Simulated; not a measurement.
# Fe2Si2, PBE: a self-consistent calculation at fixed positions

Program: an electronic-structure code (development build), plane waves with its own PAW datasets. The cell is a crystal's, with a point defect. It was generated, and needn't be a real material.

## Input

Lengths are in Å, energies in eV and positions fractional. Keys for the starting density, mixing and convergence are left out.

```yaml
crystal:
  lattice:
    - [0.014414, 3.936297, -0.00838]
    - [3.94189, 0.014414, 0.019206]
    - [1.954804, 1.985543, -4.775327]
  atoms:
    - { symbol: Fe, position: [0.733334, 0.21083, 0.516842] }
    - { symbol: Fe, position: [0.267237, 0.751474, 0.4892] }
    - { symbol: Si, position: [0.39632, 0.386874, 0.259604] }
    - { symbol: Si, position: [0.61205, 0.637863, 0.773645] }
kpoints:
  mp_grid: { grid: [5, 5, 4], shift: [0.5, 0.0, 0.5] }
magnetization:
  spin_polarized: false
scf:
  occupations: { method: fermi_dirac }
  lower_state_search: "off"
hamiltonian:
  pseudopotentials: { kind: paw }
  xc: pbe
basis:
  ecutwfc: 420
```

## Result

- Free energy: -10230.7467 eV per cell, -2557.6867 eV per atom (its zero depends on the PAW datasets)
- Energy extrapolated to zero smearing: -10230.6195 eV per cell
- Valence electrons: 40
- k-points at the start of the run: 50
- Spin: not polarised

Electrons near each atom are the smooth valence density's integral over a sphere (radii in Å: Fe 1.40, Si 1.40). The spheres may overlap, only waves up to 11 Å⁻¹ are summed, and the values aren't ionic charges.

| Atom | Electrons |
|---|---|
| Fe 1 | 15.93 |
| Fe 2 | 15.90 |
| Si 3 | 3.81 |
| Si 4 | 3.65 |

Long-wave Fourier components of the smooth valence density, as its integral over the cell times exp(-iG·r), in electrons:

| h k l | d, Å | Re | Im |
|---|---|---|---|
| 0 0 1 | 4.780 | -27.4 | 0.50 |
| 0 1 0 | 3.657 | 0.93 | 0.56 |
| 1 0 1 | 3.645 | -1.60 | 0.28 |
| 1 0 0 | 3.634 | -5.24 | 0.06 |
| 0 1 1 | 3.632 | -3.38 | 0.35 |
| 1 1 1 | 2.796 | -19.8 | -2.55 |
| 1 -1 0 | 2.775 | -19.9 | 2.75 |
| 0 1 -1 | 2.490 | -3.45 | -0.64 |
| 1 0 2 | 2.482 | 2.14 | -0.24 |
| 1 0 -1 | 2.472 | 4.60 | 0.09 |
| 0 1 2 | 2.466 | -0.18 | -0.33 |
| 1 1 0 | 2.417 | 19.2 | 2.28 |
| 1 -1 1 | 2.410 | 19.3 | -2.74 |
| 1 1 2 | 2.409 | 19.6 | 1.58 |

This state isn't known to be the ground state.
